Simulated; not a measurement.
# SmCs2Cd2Se6, r2SCAN: a self-consistent calculation at fixed positions

Program: an electronic-structure code (development build), plane waves with its own PAW datasets. The cell is a crystal's, with a point defect. It was generated, and needn't be a real material.

## Input

Lengths are in Å, energies in eV and positions fractional. Keys for the starting density, mixing and convergence are left out.

```yaml
crystal:
  lattice:
    - [4.474942, 0.005526, -0.107267]
    - [2.22733, -7.889579, 0.153037]
    - [0.279451, 0.293412, -10.861546]
  atoms:
    - { symbol: Sm, position: [0.971317, 0.990796, 0.005883] }
    - { symbol: Cs, position: [0.750008, 0.496944, 0.755589] }
    - { symbol: Cs, position: [0.260348, 0.473235, 0.26136] }
    - { symbol: Cd, position: [0.461728, 0.083687, 0.749652] }
    - { symbol: Cd, position: [0.549183, 0.919193, 0.246827] }
    - { symbol: Se, position: [0.357394, 0.239161, 0.956467] }
    - { symbol: Se, position: [0.62014, 0.75756, 0.457211] }
    - { symbol: Se, position: [0.602319, 0.760697, 0.06543] }
    - { symbol: Se, position: [0.395335, 0.238845, 0.544378] }
    - { symbol: Se, position: [0.072878, 0.884572, 0.744068] }
    - { symbol: Se, position: [0.914549, 0.128802, 0.25119] }
kpoints:
  mp_grid: { grid: [4, 3, 2], shift: [0.0, 0.0, 0.0] }
magnetization:
  spin_polarized: false
scf:
  occupations: { method: cold, width: 0.0383 }
  lower_state_search: standard
hamiltonian:
  pseudopotentials: { kind: paw }
  xc: r2scan
basis:
  ecutwfc: 500
```

## Result

- Free energy: -69039.3354 eV per cell, -6276.3032 eV per atom (its zero depends on the PAW datasets)
- Energy extrapolated to zero smearing: -69039.3330 eV per cell
- Valence electrons: 170
- k-points at the start of the run: 14
- Spin: not polarised

Electrons near each atom are the smooth valence density's integral over a sphere (radii in Å: Sm 1.40, Cs 1.40, Cd 1.40, Se 1.40). The spheres may overlap, only waves up to 11 Å⁻¹ are summed, and the values aren't ionic charges.

| Atom | Electrons |
|---|---|
| Sm 1 | 13.60 |
| Cs 2 | 6.69 |
| Cs 3 | 6.69 |
| Cd 4 | 18.78 |
| Cd 5 | 18.88 |
| Se 6 | 15.05 |
| Se 7 | 14.73 |
| Se 8 | 15.22 |
| Se 9 | 14.77 |
| Se 10 | 14.96 |
| Se 11 | 14.98 |

Long-wave Fourier components of the smooth valence density, as its integral over the cell times exp(-iG·r), in electrons:

| h k l | d, Å | Re | Im |
|---|---|---|---|
| 0 0 1 | 10.840 | 13.6 | -2.41 |
| 0 1 0 | 7.884 | 57.4 | -1.76 |
| 0 1 -1 | 6.543 | -0.56 | -0.05 |
| 0 1 1 | 6.221 | 27.7 | 0.09 |
| 0 0 2 | 5.420 | -16.5 | -4.50 |
| 0 1 -2 | 4.581 | -27.1 | 4.17 |
| 0 1 2 | 4.360 | -19.0 | -2.95 |
| 1 0 0 | 4.302 | -35.8 | 2.60 |
| 1 1 0 | 4.301 | -32.9 | 2.16 |
| 1 0 1 | 4.087 | 33.2 | 0.95 |
| 1 1 1 | 4.044 | -6.85 | 0.50 |
| 1 1 -1 | 3.953 | 24.5 | -1.68 |
| 0 2 0 | 3.942 | -13.8 | 1.96 |
| 1 0 -1 | 3.916 | -10.4 | -2.48 |

This state isn't known to be the ground state.
